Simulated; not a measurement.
# ReO6MgSr2, HSE06: a self-consistent calculation at fixed positions

Program: an electronic-structure code (development build), plane waves with its own PAW datasets. The cell is strained, with displaced atoms. It was generated, and needn't be a real material.

## Input

Lengths are in Å, energies in eV and positions fractional. Keys for the starting density, mixing and convergence are left out.

```yaml
crystal:
  lattice:
    - [-0.001353, 5.47712, -0.008286]
    - [5.456589, -0.001353, 0.04935]
    - [2.692524, 2.743776, -3.844868]
  atoms:
    - { symbol: Re, position: [0.984102, 0.971738, 0.006118] }
    - { symbol: O, position: [0.279906, 0.252572, 0.001547] }
    - { symbol: O, position: [0.217666, 0.743151, 0.027964] }
    - { symbol: O, position: [0.749506, 0.732574, 0.020499] }
    - { symbol: O, position: [0.781916, 0.2549, 0.932942] }
    - { symbol: Mg, position: [0.480773, 0.480693, 0.015478] }
    - { symbol: O, position: [0.254244, 0.235341, 0.566749] }
    - { symbol: O, position: [0.704943, 0.731173, 0.510554] }
    - { symbol: Sr, position: [0.733576, 0.251669, 0.496429] }
    - { symbol: Sr, position: [0.228278, 0.743907, 0.513275] }
kpoints:
  mp_grid: { grid: [2, 2, 3], shift: [0, 0, 0] }
magnetization:
  spin_polarized: false
scf:
  occupations: { method: fermi_dirac }
hamiltonian:
  pseudopotentials: { kind: paw }
  xc: hse06
total_charge: 1
basis:
  ecutwfc: 420
```

## Result

The hybrid ran on the mesh above. Its free energy and density were then corrected to a 4×4×5 mesh, by adding the change that a PBE run showed between the two meshes.

- Free energy: -23309.5992 eV per cell, -2330.9599 eV per atom (its zero depends on the PAW datasets)
- Valence electrons: 80
- k-points at the start of the run: 8
- Spin: not polarised

Electrons near each atom are the smooth valence density's integral over a sphere (radii in Å: Re 1.40, O 0.95, Mg 1.40, Sr 1.40). The spheres may overlap, only waves up to 11 Å⁻¹ are summed, and the values aren't ionic charges.

| Atom | Electrons |
|---|---|
| Re 1 | 15.21 |
| O 2 | 5.76 |
| O 3 | 5.84 |
| O 4 | 5.86 |
| O 5 | 5.77 |
| Mg 6 | 10.55 |
| O 7 | 5.89 |
| O 8 | 5.75 |
| Sr 9 | 8.05 |
| Sr 10 | 8.02 |

Long-wave Fourier components of the smooth valence density, as its integral over the cell times exp(-iG·r), in electrons:

| h k l | d, Å | Re | Im |
|---|---|---|---|
| 0 1 0 | 4.496 | 0.86 | 0.70 |
| 1 0 1 | 4.475 | 4.99 | -0.17 |
| 1 0 0 | 4.463 | 2.18 | -0.05 |
| 0 1 1 | 4.420 | 6.66 | 1.07 |
| 1 -1 0 | 3.866 | 15.9 | -3.19 |
| 0 0 1 | 3.865 | 15.8 | 2.16 |
| 1 1 1 | 3.865 | 14.9 | 4.71 |
| 1 -1 1 | 2.754 | 14.3 | -1.88 |
| 1 1 0 | 2.748 | 13.4 | 3.24 |
| 2 0 1 | 2.739 | 12.8 | 5.10 |
| 0 2 1 | 2.728 | 13.3 | 1.65 |
| 1 1 2 | 2.718 | 14.1 | 7.82 |
| 1 -1 -1 | 2.713 | 14.7 | -0.36 |
| 0 1 -1 | 2.346 | -4.47 | -0.36 |

This state isn't known to be the ground state.
